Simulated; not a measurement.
# SnLuAuEuSi2Al2, PBE: a self-consistent calculation at fixed positions

Program: an electronic-structure code (development build), plane waves with its own PAW datasets. The cell is a stack of two films. It was generated, and needn't be a real material.

## Input

Lengths are in Å, energies in eV and positions fractional. Keys for the starting density, mixing and convergence are left out.

```yaml
crystal:
  lattice:
    - [7.639887, -0.061095, -0.120064]
    - [-0.634741, -4.332288, -0.049739]
    - [-0.094923, 0.084499, 6.166904]
  atoms:
    - { symbol: Sn, position: [0.842033, 0.81429, 0.099666] }
    - { symbol: Lu, position: [0.568197, 0.178565, 0.261574] }
    - { symbol: Au, position: [0.199039, 0.995557, 0.175093] }
    - { symbol: Eu, position: [0.392255, 0.643414, 0.720977] }
    - { symbol: Si, position: [0.651867, 0.132853, 0.909626] }
    - { symbol: Si, position: [0.140987, 0.112558, 0.546335] }
    - { symbol: Al, position: [0.040375, 0.145946, 0.889271] }
    - { symbol: Al, position: [0.789502, 0.14392, 0.522588] }
kpoints:
  mp_grid: { grid: [3, 4, 3], shift: [0.5, 0.0, 0.5] }
magnetization:
  spin_polarized: true
scf:
  occupations: { method: fermi_dirac, width: 0.0791 }
hamiltonian:
  pseudopotentials: { kind: paw }
  xc: pbe
basis:
  ecutwfc: 420
```

## Result

- Free energy: -45014.7013 eV per cell, -5626.8377 eV per atom (its zero depends on the PAW datasets)
- Energy extrapolated to zero smearing: -45014.6402 eV per cell
- Valence electrons: 89
- k-points at the start of the run: 19
- Spin: collinear
- Total spin moment of the cell: about 7.2 μB

Electrons near each atom are the smooth valence density's integral over a sphere (radii in Å: Sn 1.40, Lu 1.40, Au 1.40, Eu 1.40, Si 1.40, Al 1.40). The spheres may overlap, only waves up to 11 Å⁻¹ are summed, and the values aren't ionic charges. The spin moments are the program's own, from other spheres that don't overlap.

| Atom | Electrons | Spin moment, μB |
|---|---|---|
| Sn 1 | 12.47 | 0.00 |
| Lu 2 | 23.28 | 0.02 |
| Au 3 | 18.03 | 0.00 |
| Eu 4 | 14.76 | 6.70 |
| Si 5 | 3.61 | 0.00 |
| Si 6 | 3.39 | 0.00 |
| Al 7 | 2.55 | 0.00 |
| Al 8 | 2.18 | 0.00 |

Long-wave Fourier components of the smooth valence density, as its integral over the cell times exp(-iG·r), in electrons:

| h k l | d, Å | Re | Im |
|---|---|---|---|
| 1 0 0 | 7.565 | -17.5 | -4.09 |
| 0 0 1 | 6.163 | 12.3 | -26.1 |
| 1 0 -1 | 4.861 | -0.33 | 1.46 |
| 1 0 1 | 4.699 | 16.8 | 5.16 |
| 0 1 0 | 4.336 | 25.1 | -3.82 |
| 1 -1 0 | 4.007 | -1.29 | -14.6 |
| 2 0 0 | 3.782 | -1.09 | -6.45 |
| 0 1 -1 | 3.593 | 28.2 | 34.6 |
| 1 1 0 | 3.557 | 11.1 | 11.2 |
| 0 1 1 | 3.502 | -9.21 | -20.5 |
| 1 -1 1 | 3.370 | -26.1 | -2.19 |
| 1 -1 -1 | 3.349 | 42.3 | -13.4 |
| 2 0 -1 | 3.275 | 16.7 | 0.20 |
| 2 0 1 | 3.175 | -31.4 | 3.37 |

This state isn't known to be the ground state.
